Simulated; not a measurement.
# Mg2Ge2Cd, HSE06: a self-consistent calculation at fixed positions

Program: an electronic-structure code (development build), plane waves with its own PAW datasets. The cell is a known structure type with other elements put in, at an estimated volume. It was generated, and needn't be a real material.

## Input

Lengths are in Å, energies in eV and positions fractional. Keys for the starting density, mixing and convergence are left out.

```yaml
crystal:
  lattice:
    - [4.195834, 0.0, 0.0]
    - [0.0, 4.195834, 0.0]
    - [0.0, 0.0, 5.691526]
  atoms:
    - { symbol: Mg, position: [0.0, 0.5, 0.5] }
    - { symbol: Mg, position: [0.5, 0.0, 0.5] }
    - { symbol: Ge, position: [0.5, 0.5, 0.24] }
    - { symbol: Ge, position: [0.5, 0.5, 0.76] }
    - { symbol: Cd, position: [0.0, 0.0, 0.0] }
kpoints:
  mp_grid: { grid: [3, 3, 2], shift: [0, 0, 0] }
magnetization:
  spin_polarized: false
scf:
  occupations: { method: fermi_dirac }
hamiltonian:
  pseudopotentials: { kind: paw }
  xc: hse06
basis:
  ecutwfc: 420
```

## Result

The hybrid ran on the mesh above. Its free energy and density were then corrected to a 4×4×3 mesh, by adding the change that a PBE run showed between the two meshes.

- Free energy: -20696.8304 eV per cell, -4139.3661 eV per atom (its zero depends on the PAW datasets)
- Valence electrons: 68
- k-points at the start of the run: 6
- Spin: not polarised

Electrons near each atom are the smooth valence density's integral over a sphere (radii in Å: Mg 1.40, Ge 1.40, Cd 1.40). The spheres may overlap, only waves up to 11 Å⁻¹ are summed, and the values aren't ionic charges.

| Atom | Electrons |
|---|---|
| Mg 1 | 9.28 |
| Mg 2 | 9.28 |
| Ge 3 | 13.04 |
| Ge 4 | 13.04 |
| Cd 5 | 18.46 |

Long-wave Fourier components of the smooth valence density, as its integral over the cell times exp(-iG·r), in electrons:

| h k l | d, Å | Re | Im |
|---|---|---|---|
| 0 0 1 | 5.691 | 1.59 | 0.00 |
| 0 1 0 | 4.196 | -6.78 | 0.00 |
| 1 0 0 | 4.196 | -6.78 | 0.00 |
| 0 1 1 | 3.377 | 13.3 | 0.00 |
| 0 1 -1 | 3.377 | 13.3 | 0.00 |
| 1 0 1 | 3.377 | 13.3 | 0.00 |
| 1 0 -1 | 3.377 | 13.3 | 0.00 |
| 1 1 0 | 2.967 | 18.4 | 0.00 |
| 1 -1 0 | 2.967 | 18.4 | 0.00 |
| 0 0 2 | 2.846 | 7.99 | 0.00 |
| 1 1 1 | 2.631 | 26.6 | 0.00 |
| 1 1 -1 | 2.631 | 26.6 | 0.00 |
| 1 -1 1 | 2.631 | 26.6 | 0.00 |
| 1 -1 -1 | 2.631 | 26.6 | 0.00 |

This state isn't known to be the ground state.
